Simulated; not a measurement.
# TaTe3, PBE: a self-consistent calculation at fixed positions

Program: an electronic-structure code (development build), plane waves with its own PAW datasets. The cell is a known structure type with other elements put in, then strained and with its atoms displaced. It was generated, and needn't be a real material.

## Input

Lengths are in Å, energies in eV and positions fractional. Keys for the starting density, mixing and convergence are left out.

```yaml
crystal:
  lattice:
    - [5.000635, -0.017081, -0.046985]
    - [-0.017081, 5.117483, -0.050467]
    - [-0.046985, -0.050467, 5.15177]
  atoms:
    - { symbol: Ta, position: [0.998001, 0.013104, 0.985387] }
    - { symbol: Te, position: [0.501484, 0.020344, 0.004602] }
    - { symbol: Te, position: [0.002634, 0.517247, 0.048832] }
    - { symbol: Te, position: [0.992728, 0.020913, 0.499339] }
kpoints:
  mp_grid: { grid: [4, 4, 4], shift: [0.0, 0.0, 0.0] }
magnetization:
  spin_polarized: false
scf:
  occupations: { method: fermi_dirac }
  lower_state_search: "off"
hamiltonian:
  pseudopotentials: { kind: paw }
  xc: pbe
basis:
  ecutwfc: 420
```

## Result

- Free energy: -30870.1843 eV per cell, -7717.5461 eV per atom (its zero depends on the PAW datasets)
- Energy extrapolated to zero smearing: -30870.1171 eV per cell
- Valence electrons: 61
- k-points at the start of the run: 36
- Spin: not polarised

Electrons near each atom are the smooth valence density's integral over a sphere (radii in Å: Ta 1.40, Te 1.40). The spheres may overlap, only waves up to 11 Å⁻¹ are summed, and the values aren't ionic charges.

| Atom | Electrons |
|---|---|
| Ta 1 | 11.73 |
| Te 2 | 14.35 |
| Te 3 | 14.28 |
| Te 4 | 14.29 |

Long-wave Fourier components of the smooth valence density, as its integral over the cell times exp(-iG·r), in electrons:

| h k l | d, Å | Re | Im |
|---|---|---|---|
| 0 0 1 | 5.150 | 22.4 | -3.38 |
| 0 1 0 | 5.117 | 22.8 | -2.76 |
| 1 0 0 | 5.000 | 22.8 | 0.62 |
| 0 1 -1 | 3.666 | -2.73 | -3.16 |
| 1 0 -1 | 3.621 | -3.33 | 1.78 |
| 0 1 1 | 3.595 | -2.00 | 4.12 |
| 1 -1 0 | 3.589 | -2.97 | 0.38 |
| 1 1 0 | 3.563 | -2.76 | 1.35 |
| 1 0 1 | 3.555 | -3.45 | -2.67 |
| 1 1 -1 | 2.968 | -21.3 | -0.90 |
| 1 -1 1 | 2.945 | -21.0 | 0.69 |
| 1 -1 -1 | 2.944 | -20.3 | -6.52 |
| 1 1 1 | 2.894 | -20.0 | 6.21 |
| 0 0 2 | 2.575 | 28.0 | -4.14 |

This state isn't known to be the ground state.
